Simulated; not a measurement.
# Si2Ag2Li, HSE06: a self-consistent calculation at fixed positions

Program: an electronic-structure code (development build), plane waves with its own PAW datasets. The cell is a known structure type with other elements put in, at an estimated volume. It was generated, and needn't be a real material.

## Input

Lengths are in Å, energies in eV and positions fractional. Keys for the starting density, mixing and convergence are left out.

```yaml
crystal:
  lattice:
    - [0.0, 4.057288, 0.0]
    - [4.057288, 0.0, 0.0]
    - [2.028644, 2.028644, -4.853925]
  atoms:
    - { symbol: Si, position: [0.389, 0.389, 0.222] }
    - { symbol: Si, position: [0.611, 0.611, 0.778] }
    - { symbol: Ag, position: [0.75, 0.25, 0.5] }
    - { symbol: Ag, position: [0.25, 0.75, 0.5] }
    - { symbol: Li, position: [0.0, 0.0, 0.0] }
kpoints:
  mp_grid: { grid: [3, 3, 3], shift: [0, 0, 0] }
magnetization:
  spin_polarized: false
scf:
  occupations: { method: fermi_dirac, width: 0.0651 }
hamiltonian:
  pseudopotentials: { kind: paw }
  xc: hse06
basis:
  ecutwfc: 420
```

## Result

The hybrid ran on the mesh above. Its free energy and density were then corrected to a 5×5×4 mesh, by adding the change that a PBE run showed between the two meshes.

- Free energy: -16663.7552 eV per cell, -3332.7510 eV per atom (its zero depends on the PAW datasets)
- Valence electrons: 49
- k-points at the start of the run: 6
- Spin: not polarised

Electrons near each atom are the smooth valence density's integral over a sphere (radii in Å: Si 1.40, Ag 1.40, Li 1.40). The spheres may overlap, only waves up to 11 Å⁻¹ are summed, and the values aren't ionic charges.

| Atom | Electrons |
|---|---|
| Si 1 | 3.78 |
| Si 2 | 3.78 |
| Ag 3 | 18.49 |
| Ag 4 | 18.49 |
| Li 5 | 2.51 |

Long-wave Fourier components of the smooth valence density, as its integral over the cell times exp(-iG·r), in electrons:

| h k l | d, Å | Re | Im |
|---|---|---|---|
| 0 0 1 | 4.854 | -28.8 | 0.00 |
| 0 1 0 | 3.744 | -0.69 | 0.00 |
| 0 1 1 | 3.744 | -0.69 | 0.00 |
| 1 0 0 | 3.744 | -0.69 | 0.00 |
| 1 0 1 | 3.744 | -0.69 | 0.00 |
| 1 1 1 | 2.869 | -20.7 | 0.00 |
| 1 -1 0 | 2.869 | -20.7 | 0.00 |
| 0 1 2 | 2.530 | 2.12 | 0.00 |
| 0 1 -1 | 2.530 | 2.12 | 0.00 |
| 1 0 2 | 2.530 | 2.12 | 0.00 |
| 1 0 -1 | 2.530 | 2.12 | 0.00 |
| 1 1 0 | 2.470 | 23.2 | 0.00 |
| 1 1 2 | 2.470 | 23.2 | 0.00 |
| 1 -1 1 | 2.470 | 23.2 | 0.00 |

This state isn't known to be the ground state.
